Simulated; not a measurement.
# O6Sr2CuTe, BLYP: a self-consistent calculation at fixed positions

Program: an electronic-structure code (development build), plane waves with its own PAW datasets. The cell is strained, with displaced atoms. It was generated, and needn't be a real material.

## Input

Lengths are in Å, energies in eV and positions fractional. Keys for the starting density, mixing and convergence are left out.

```yaml
crystal:
  lattice:
    - [0.012218, 5.26964, 0.028698]
    - [5.224418, 0.012218, -0.122675]
    - [2.71394, 2.61856, -4.214805]
  atoms:
    - { symbol: O, position: [0.201941, 0.294142, 0.011655] }
    - { symbol: O, position: [0.324213, 0.801756, 0.99353] }
    - { symbol: O, position: [0.791471, 0.700964, 0.991447] }
    - { symbol: O, position: [0.676895, 0.220587, 0.012094] }
    - { symbol: O, position: [0.279305, 0.278403, 0.447311] }
    - { symbol: O, position: [0.70581, 0.719881, 0.564673] }
    - { symbol: Sr, position: [0.744666, 0.24693, 0.499786] }
    - { symbol: Sr, position: [0.227669, 0.748539, 0.504722] }
    - { symbol: Cu, position: [0.996461, 0.975696, 0.003113] }
    - { symbol: Te, position: [0.4913, 0.492856, 0.978579] }
kpoints:
  mp_grid: { grid: [4, 4, 4], shift: [0.5, 0.0, 0.0] }
magnetization:
  spin_polarized: false
scf:
  occupations: { method: cold, width: 0.1175 }
  lower_state_search: "off"
hamiltonian:
  pseudopotentials: { kind: paw }
  xc: blyp
basis:
  ecutwfc: 420
```

## Result

- Free energy: -24159.8305 eV per cell, -2415.9831 eV per atom (its zero depends on the PAW datasets)
- Energy extrapolated to zero smearing: -24159.8294 eV per cell
- Valence electrons: 91
- k-points at the start of the run: 32
- Spin: not polarised

Electrons near each atom are the smooth valence density's integral over a sphere (radii in Å: O 0.95, Sr 1.40, Cu 1.40, Te 1.40). The spheres may overlap, only waves up to 11 Å⁻¹ are summed, and the values aren't ionic charges.

| Atom | Electrons |
|---|---|
| O 1 | 5.97 |
| O 2 | 5.86 |
| O 3 | 5.82 |
| O 4 | 5.99 |
| O 5 | 5.77 |
| O 6 | 5.96 |
| Sr 7 | 8.13 |
| Sr 8 | 8.13 |
| Cu 9 | 19.03 |
| Te 10 | 16.93 |

Long-wave Fourier components of the smooth valence density, as its integral over the cell times exp(-iG·r), in electrons:

| h k l | d, Å | Re | Im |
|---|---|---|---|
| 0 1 1 | 4.519 | 0.74 | 0.01 |
| 1 0 0 | 4.475 | 1.09 | -0.26 |
| 1 0 1 | 4.431 | 0.99 | -2.00 |
| 0 1 0 | 4.333 | 2.26 | 1.69 |
| 0 0 1 | 4.164 | 25.9 | 1.46 |
| 1 1 1 | 3.718 | 22.3 | 3.06 |
| 1 -1 0 | 3.699 | 23.3 | -2.99 |
| 1 -1 -1 | 2.823 | 21.8 | -3.16 |
| 1 1 2 | 2.809 | 20.7 | 4.95 |
| 1 1 0 | 2.739 | 20.3 | 2.92 |
| 1 -1 1 | 2.711 | 21.0 | -0.86 |
| 2 0 1 | 2.635 | 25.0 | 3.93 |
| 0 2 1 | 2.610 | 23.1 | 6.61 |
| 0 1 2 | 2.500 | 8.00 | -1.38 |

This state isn't known to be the ground state.
